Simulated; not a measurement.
# O8Au2Sc2, PBE: a self-consistent calculation at fixed positions

Program: an electronic-structure code (development build), plane waves with its own PAW datasets. The cell is a known structure type with other elements put in, at an estimated volume. It was generated, and needn't be a real material.

## Input

Lengths are in Å, energies in eV and positions fractional. Keys for the starting density, mixing and convergence are left out.

```yaml
crystal:
  lattice:
    - [5.21092, 0.0, 0.0]
    - [0.0, 5.393899, 0.0]
    - [-0.533175, 0.0, 5.005596]
  atoms:
    - { symbol: O, position: [0.0995, 0.0844, 0.2505] }
    - { symbol: O, position: [0.4005, 0.0844, 0.7495] }
    - { symbol: O, position: [0.9005, 0.9156, 0.7495] }
    - { symbol: O, position: [0.5995, 0.9156, 0.2505] }
    - { symbol: O, position: [0.5018, 0.433, 0.2704] }
    - { symbol: O, position: [0.9982, 0.433, 0.7296] }
    - { symbol: O, position: [0.4982, 0.567, 0.7296] }
    - { symbol: O, position: [0.0018, 0.567, 0.2704] }
    - { symbol: Au, position: [0.25, 0.3038, 0.0] }
    - { symbol: Au, position: [0.75, 0.6962, 0.0] }
    - { symbol: Sc, position: [0.25, 0.7681, 0.5] }
    - { symbol: Sc, position: [0.75, 0.2319, 0.5] }
kpoints:
  mp_grid: { grid: [4, 4, 4], shift: [0.0, 0.0, 0.0] }
magnetization:
  spin_polarized: false
scf:
  occupations: { method: tetrahedron }
  lower_state_search: "off"
hamiltonian:
  pseudopotentials: { kind: paw }
  xc: pbe
basis:
  ecutwfc: 420
```

## Result

- Free energy: -35100.2558 eV per cell, -2925.0213 eV per atom (its zero depends on the PAW datasets)
- Valence electrons: 108
- k-points at the start of the run: 30
- Spin: not polarised

Electrons near each atom are the smooth valence density's integral over a sphere (radii in Å: O 0.95, Au 1.40, Sc 1.40). The spheres may overlap, only waves up to 11 Å⁻¹ are summed, and the values aren't ionic charges.

| Atom | Electrons |
|---|---|
| O 1 | 5.58 |
| O 2 | 5.58 |
| O 3 | 5.58 |
| O 4 | 5.58 |
| O 5 | 5.69 |
| O 6 | 5.69 |
| O 7 | 5.69 |
| O 8 | 5.69 |
| Au 9 | 18.36 |
| Au 10 | 18.36 |
| Sc 11 | 9.91 |
| Sc 12 | 9.91 |

Long-wave Fourier components of the smooth valence density, as its integral over the cell times exp(-iG·r), in electrons:

| h k l | d, Å | Re | Im |
|---|---|---|---|
| 0 1 0 | 5.394 | -9.46 | 0.00 |
| 0 0 1 | 5.006 | 11.0 | 0.00 |
| 1 1 0 | 3.737 | -16.5 | 0.00 |
| 1 -1 0 | 3.737 | 16.5 | 0.00 |
| 0 1 1 | 3.669 | -8.12 | 0.00 |
| 0 1 -1 | 3.669 | -8.12 | 0.00 |
| 1 1 -1 | 3.111 | -35.0 | 0.00 |
| 1 -1 -1 | 3.111 | 35.0 | 0.00 |
| 1 1 1 | 2.890 | -33.0 | 0.00 |
| 1 -1 1 | 2.890 | 33.0 | 0.00 |
| 0 2 0 | 2.697 | -8.19 | 0.00 |
| 2 0 0 | 2.591 | -9.89 | 0.00 |
| 0 0 2 | 2.503 | -0.40 | 0.00 |
| 2 0 -1 | 2.407 | 4.70 | 0.00 |

This state isn't known to be the ground state.
